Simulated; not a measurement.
# Os2IrLi, r2SCAN: a self-consistent calculation at fixed positions

Program: an electronic-structure code (development build), plane waves with its own PAW datasets. The cell is a known structure type with other elements put in, then strained and with its atoms displaced. It was generated, and needn't be a real material.

## Input

Lengths are in Å, energies in eV and positions fractional. Keys for the starting density, mixing and convergence are left out.

```yaml
crystal:
  lattice:
    - [-0.020027, 2.860808, 2.998012]
    - [2.943733, -0.010228, 2.988213]
    - [2.926545, 2.833822, 0.006959]
  atoms:
    - { symbol: Os, position: [0.246489, 0.270968, 0.232404] }
    - { symbol: Os, position: [0.743094, 0.777701, 0.75681] }
    - { symbol: Ir, position: [0.023104, 0.023072, 0.949118] }
    - { symbol: Li, position: [0.404734, 0.490441, 0.568988] }
kpoints:
  mp_grid: { grid: [5, 5, 5], shift: [0.5, 0.5, 0.0] }
magnetization:
  spin_polarized: false
scf:
  occupations: { method: fermi_dirac, width: 0.0573 }
  lower_state_search: "off"
hamiltonian:
  pseudopotentials: { kind: paw }
  xc: r2scan
basis:
  ecutwfc: 500
```

## Result

- Free energy: -34946.2856 eV per cell, -8736.5714 eV per atom (its zero depends on the PAW datasets)
- Energy extrapolated to zero smearing: -34946.2639 eV per cell
- Valence electrons: 52
- k-points at the start of the run: 63
- Spin: not polarised

Electrons near each atom are the smooth valence density's integral over a sphere (radii in Å: Os 1.40, Ir 1.40, Li 1.40). The spheres may overlap, only waves up to 11 Å⁻¹ are summed, and the values aren't ionic charges.

| Atom | Electrons |
|---|---|
| Os 1 | 15.22 |
| Os 2 | 15.22 |
| Ir 3 | 16.69 |
| Li 4 | 4.29 |

Long-wave Fourier components of the smooth valence density, as its integral over the cell times exp(-iG·r), in electrons:

| h k l | d, Å | Re | Im |
|---|---|---|---|
| 1 0 0 | 3.402 | 9.04 | -2.79 |
| 0 1 0 | 3.387 | 9.29 | -1.79 |
| 1 1 1 | 3.371 | 7.22 | 0.01 |
| 0 0 1 | 3.360 | 10.1 | 4.38 |
| 1 1 0 | 2.990 | -7.04 | 0.54 |
| 0 1 1 | 2.945 | -6.27 | 3.13 |
| 1 0 1 | 2.852 | -6.03 | 0.82 |
| 1 0 -1 | 2.099 | 17.3 | -1.48 |
| 1 2 1 | 2.097 | 18.3 | -2.89 |
| 2 1 1 | 2.070 | 17.7 | -0.17 |
| 1 -1 0 | 2.062 | 17.8 | 2.75 |
| 0 1 -1 | 2.058 | 17.2 | -3.95 |
| 1 1 2 | 2.036 | 17.3 | 1.15 |
| 2 1 0 | 1.798 | 3.63 | -3.22 |

This state isn't known to be the ground state.
